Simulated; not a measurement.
# Si2Ru2Lu, a composed functional: a self-consistent calculation at fixed positions

Program: an electronic-structure code (development build), plane waves with its own PAW datasets. The cell is a known structure type with other elements put in, at an estimated volume. It was generated, and needn't be a real material.

## Input

Lengths are in Å, energies in eV and positions fractional. Keys for the starting density, mixing and convergence are left out.

```yaml
crystal:
  lattice:
    - [0.0, 3.98802, 0.0]
    - [3.98802, 0.0, 0.0]
    - [1.99401, 1.99401, -4.848432]
  atoms:
    - { symbol: Si, position: [0.375, 0.375, 0.25] }
    - { symbol: Si, position: [0.625, 0.625, 0.75] }
    - { symbol: Ru, position: [0.75, 0.25, 0.5] }
    - { symbol: Ru, position: [0.25, 0.75, 0.5] }
    - { symbol: Lu, position: [0.0, 0.0, 0.0] }
kpoints:
  mp_grid: { grid: [3, 3, 3], shift: [0, 0, 0] }
magnetization:
  spin_polarized: false
scf:
  occupations: { method: fermi_dirac }
hamiltonian:
  pseudopotentials: { kind: paw }
  xc: { exchange: pbe, correlation: pbe, exx: { coeff: 0.107 } }
basis:
  ecutwfc: 420
```

## Result

The hybrid ran on the mesh above. Its free energy and density were then corrected to a 5×5×4 mesh, by adding the change that a PBE run showed between the two meshes.

- Free energy: -27766.2386 eV per cell, -5553.2477 eV per atom (its zero depends on the PAW datasets)
- Valence electrons: 65
- k-points at the start of the run: 6
- Spin: not polarised

Electrons near each atom are the smooth valence density's integral over a sphere (radii in Å: Si 1.40, Ru 1.40, Lu 1.40). The spheres may overlap, only waves up to 11 Å⁻¹ are summed, and the values aren't ionic charges.

| Atom | Electrons |
|---|---|
| Si 1 | 4.22 |
| Si 2 | 4.22 |
| Ru 3 | 15.68 |
| Ru 4 | 15.68 |
| Lu 5 | 22.85 |

Long-wave Fourier components of the smooth valence density, as its integral over the cell times exp(-iG·r), in electrons:

| h k l | d, Å | Re | Im |
|---|---|---|---|
| 0 0 1 | 4.848 | -5.11 | 0.00 |
| 0 1 0 | 3.688 | 16.6 | 0.00 |
| 0 1 1 | 3.688 | 16.6 | 0.00 |
| 1 0 0 | 3.688 | 16.6 | 0.00 |
| 1 0 1 | 3.688 | 16.6 | 0.00 |
| 1 1 1 | 2.820 | 0.07 | 0.00 |
| 1 -1 0 | 2.820 | 0.07 | 0.00 |
| 0 1 2 | 2.511 | 16.1 | 0.00 |
| 0 1 -1 | 2.511 | 16.1 | 0.00 |
| 1 0 2 | 2.511 | 16.1 | 0.00 |
| 1 0 -1 | 2.511 | 16.1 | 0.00 |
| 1 1 0 | 2.438 | 30.3 | 0.00 |
| 1 1 2 | 2.438 | 30.3 | 0.00 |
| 1 -1 1 | 2.438 | 30.3 | 0.00 |

This state isn't known to be the ground state.
